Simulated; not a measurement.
# CsEuCl3, PBE +U with spin-orbit coupling: a self-consistent calculation at fixed positions

Program: an electronic-structure code (development build), plane waves with its own PAW datasets. The cell matches entry 2101581 of the Crystallography Open Database, at 1.029 times its volume per atom.

## Input

Lengths are in Å, energies in eV and positions fractional. Keys for the starting density, mixing and convergence are left out.

```yaml
crystal:
  lattice:
    - [5.641959, 0.0, 0.0]
    - [0.0, 5.641959, 0.0]
    - [0.0, 0.0, 5.673258]
  atoms:
    - { symbol: Cs, position: [0.0, 0.0, 0.0] }
    - { symbol: Eu, position: [0.5, 0.5, 0.512], spin: 7, spin_axis: [0.01557, 0.6621, -0.74925] }
    - { symbol: Cl, position: [0.5, 0.5, 0.974] }
    - { symbol: Cl, position: [0.0, 0.5, 0.5] }
    - { symbol: Cl, position: [0.5, 0.0, 0.5] }
kpoints:
  mp_grid: { grid: [3, 3, 3], shift: [0.0, 0.0, 0.0] }
magnetization:
  noncollinear: true
  spin_orbit: true
scf:
  occupations: { method: fermi_dirac }
hamiltonian:
  pseudopotentials: { kind: paw_fr }
  xc: pbe
  hubbard:
    projectors: all-electron-ortho-atomic
    sites: [{ species: Eu, l: f, u_eff: 6.18 }]
basis:
  ecutwfc: 420
```

## Result

- Free energy: -17700.2590 eV per cell, -3540.0518 eV per atom (its zero depends on the PAW datasets)
- Energy extrapolated to zero smearing: -17700.2590 eV per cell
- Valence electrons: 47
- k-points at the start of the run: 27
- Spin: spinor wavefunctions
- Total spin moment of the cell: about (0.1, 4.6, -5.2) μB

Electrons near each atom are the smooth valence density's integral over a sphere (radii in Å: Cs 1.40, Eu 1.40, Cl 1.28). The spheres may overlap, only waves up to 11 Å⁻¹ are summed, and the values aren't ionic charges. The spin moments are the program's own, under a smooth weight round each atom that overlaps its neighbours', so an atom can show some of a neighbour's spin and they needn't add up to the total.

| Atom | Electrons | Spin moment (x, y, z), μB |
|---|---|---|
| Cs 1 | 6.67 | 0.00, 0.00, 0.00 |
| Eu 2 | 14.88 | 0.10, 4.30, -4.87 |
| Cl 3 | 6.26 | 0.00, 0.00, 0.00 |
| Cl 4 | 6.24 | 0.00, 0.00, 0.00 |
| Cl 5 | 6.24 | 0.00, 0.00, 0.00 |

Eigenvalues of the Hubbard occupation matrices (spin and orbital together):

- Eu 2 4f: 0.00 0.00 0.00 0.00 0.00 0.00 0.00 1.00 1.00 1.00 1.00 1.00 1.00 1.00

Long-wave Fourier components of the smooth valence density, as its integral over the cell times exp(-iG·r), in electrons:

| h k l | d, Å | Re | Im |
|---|---|---|---|
| 0 0 1 | 5.673 | -13.7 | 2.04 |
| 0 1 0 | 5.642 | -13.6 | 0.00 |
| 1 0 0 | 5.642 | -13.6 | 0.00 |
| 0 1 1 | 4.000 | 11.8 | -1.72 |
| 0 1 -1 | 4.000 | 11.8 | 1.72 |
| 1 0 1 | 4.000 | 11.8 | -1.72 |
| 1 0 -1 | 4.000 | 11.8 | 1.72 |
| 1 1 0 | 3.990 | 11.7 | 0.00 |
| 1 -1 0 | 3.990 | 11.7 | 0.00 |
| 1 1 1 | 3.263 | 4.88 | 1.45 |
| 1 1 -1 | 3.263 | 4.88 | -1.45 |
| 1 -1 1 | 3.263 | 4.88 | 1.45 |
| 1 -1 -1 | 3.263 | 4.88 | -1.45 |
| 0 0 2 | 2.837 | 21.5 | -0.32 |

This state isn't known to be the ground state.
